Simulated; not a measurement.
# Cu2Sc2O4, BLYP: a self-consistent calculation at fixed positions

Program: an electronic-structure code (development build), plane waves with its own PAW datasets. The cell matches entry 4000168 of the Crystallography Open Database, at 0.966 times its volume per atom.

## Input

Lengths are in Å, energies in eV and positions fractional. Keys for the starting density, mixing and convergence are left out.

```yaml
crystal:
  lattice:
    - [3.21032203, 0.0, 0.0]
    - [-1.60516101, 2.78022271, 0.0]
    - [0.0, 0.0, 11.30612304]
  atoms:
    - { symbol: Cu, position: [0.3333, 0.6667, 0.25] }
    - { symbol: Cu, position: [0.6666, 0.3333, 0.75] }
    - { symbol: Sc, position: [0.0, 0.0, 0.0] }
    - { symbol: Sc, position: [0.0, 0.0, 0.5] }
    - { symbol: O, position: [0.3333, 0.6667, 0.09] }
    - { symbol: O, position: [0.6666, 0.3333, 0.59] }
    - { symbol: O, position: [0.3333, 0.6667, 0.41] }
    - { symbol: O, position: [0.6667, 0.3334, 0.91] }
kpoints:
  mp_grid: { grid: [6, 6, 2], shift: [0.0, 0.0, 0.5] }
magnetization:
  spin_polarized: false
scf:
  occupations: { method: fermi_dirac }
  lower_state_search: "off"
hamiltonian:
  pseudopotentials: { kind: paw }
  xc: blyp
basis:
  ecutwfc: 420
```

## Result

- Free energy: -19839.6320 eV per cell, -2479.9540 eV per atom (its zero depends on the PAW datasets)
- Energy extrapolated to zero smearing: -19839.6320 eV per cell
- Valence electrons: 84
- k-points at the start of the run: 36
- Spin: not polarised

Electrons near each atom are the smooth valence density's integral over a sphere (radii in Å: Cu 1.40, Sc 1.40, O 0.95). The spheres may overlap, only waves up to 11 Å⁻¹ are summed, and the values aren't ionic charges.

| Atom | Electrons |
|---|---|
| Cu 1 | 19.13 |
| Cu 2 | 19.13 |
| Sc 3 | 10.01 |
| Sc 4 | 10.01 |
| O 5 | 5.81 |
| O 6 | 5.81 |
| O 7 | 5.81 |
| O 8 | 5.81 |

Long-wave Fourier components of the smooth valence density, as its integral over the cell times exp(-iG·r), in electrons:

| h k l | d, Å | Re | Im |
|---|---|---|---|
| 0 0 2 | 5.653 | -7.26 | 0.00 |
| 0 0 4 | 2.826 | 29.4 | 0.00 |
| 0 1 0 | 2.780 | -10.8 | 0.00 |
| 1 0 0 | 2.780 | -10.8 | -0.01 |
| 1 -1 0 | 2.780 | -10.8 | -0.01 |
| 0 1 1 | 2.700 | 31.7 | 0.00 |
| 0 1 -1 | 2.700 | -31.7 | 0.00 |
| 1 0 1 | 2.700 | -31.7 | -0.01 |
| 1 0 -1 | 2.700 | 31.7 | 0.01 |
| 1 -1 1 | 2.700 | 31.7 | 0.01 |
| 1 -1 -1 | 2.700 | -31.7 | -0.01 |
| 0 1 2 | 2.495 | 20.5 | 0.00 |
| 0 1 -2 | 2.495 | 20.5 | 0.00 |
| 1 0 2 | 2.495 | 20.5 | 0.01 |

This state isn't known to be the ground state.
